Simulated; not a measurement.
# CaBrNa8, r2SCAN: a self-consistent calculation at fixed positions

Program: an electronic-structure code (development build), plane waves with its own PAW datasets. The cell is a stack of two films. It was generated, and needn't be a real material.

## Input

Lengths are in Å, energies in eV and positions fractional. Keys for the starting density, mixing and convergence are left out.

```yaml
crystal:
  lattice:
    - [4.136055, -0.03734, -0.076428]
    - [-1.791097, 3.616791, 0.135325]
    - [-0.471072, 0.703881, 25.637945]
  atoms:
    - { symbol: Ca, position: [0.699628, 0.876685, 0.042257] }
    - { symbol: Br, position: [0.327016, 0.157731, 0.130534] }
    - { symbol: Na, position: [0.176057, 0.929234, 0.224596] }
    - { symbol: Na, position: [0.671114, 0.414893, 0.327259] }
    - { symbol: Na, position: [0.170835, 0.95, 0.432347] }
    - { symbol: Na, position: [0.675261, 0.446684, 0.525955] }
    - { symbol: Na, position: [0.171431, 0.945939, 0.630927] }
    - { symbol: Na, position: [0.675558, 0.458565, 0.73129] }
    - { symbol: Na, position: [0.20299, 0.941177, 0.832618] }
    - { symbol: Na, position: [0.689648, 0.483423, 0.934926] }
kpoints:
  mp_grid: { grid: [5, 5, 1], shift: [0.0, 0.0, 0.5] }
magnetization:
  spin_polarized: false
scf:
  occupations: { method: fermi_dirac }
  lower_state_search: "off"
hamiltonian:
  pseudopotentials: { kind: paw }
  xc: r2scan
basis:
  ecutwfc: 500
```

## Result

- Free energy: -16525.5706 eV per cell, -1652.5571 eV per atom (its zero depends on the PAW datasets)
- Energy extrapolated to zero smearing: -16525.4843 eV per cell
- Valence electrons: 89
- k-points at the start of the run: 13
- Spin: not polarised

Electrons near each atom are the smooth valence density's integral over a sphere (radii in Å: Ca 1.40, Br 1.40, Na 1.40). The spheres may overlap, only waves up to 11 Å⁻¹ are summed, and the values aren't ionic charges.

| Atom | Electrons |
|---|---|
| Ca 1 | 8.26 |
| Br 2 | 6.12 |
| Na 3 | 8.28 |
| Na 4 | 8.20 |
| Na 5 | 8.21 |
| Na 6 | 8.21 |
| Na 7 | 8.20 |
| Na 8 | 8.20 |
| Na 9 | 8.20 |
| Na 10 | 8.23 |

Long-wave Fourier components of the smooth valence density, as its integral over the cell times exp(-iG·r), in electrons:

| h k l | d, Å | Re | Im |
|---|---|---|---|
| 0 0 1 | 25.595 | 0.05 | 0.13 |
| 0 0 2 | 12.797 | 0.96 | -0.05 |
| 0 0 3 | 8.532 | -0.07 | -0.79 |
| 0 0 4 | 6.399 | 2.12 | -0.16 |
| 0 0 5 | 5.119 | -1.33 | -3.25 |
| 0 0 6 | 4.266 | -0.38 | -1.33 |
| 1 0 0 | 3.690 | -4.20 | 2.39 |
| 0 0 7 | 3.656 | -6.68 | -2.69 |
| 1 0 -1 | 3.656 | -0.48 | 5.31 |
| 1 0 1 | 3.648 | -7.99 | 4.93 |
| 0 1 0 | 3.596 | 6.30 | 2.79 |
| 0 1 1 | 3.589 | 1.18 | -2.80 |
| 1 0 -2 | 3.553 | 1.06 | 12.1 |
| 1 0 2 | 3.538 | -7.84 | 11.7 |

This state isn't known to be the ground state.
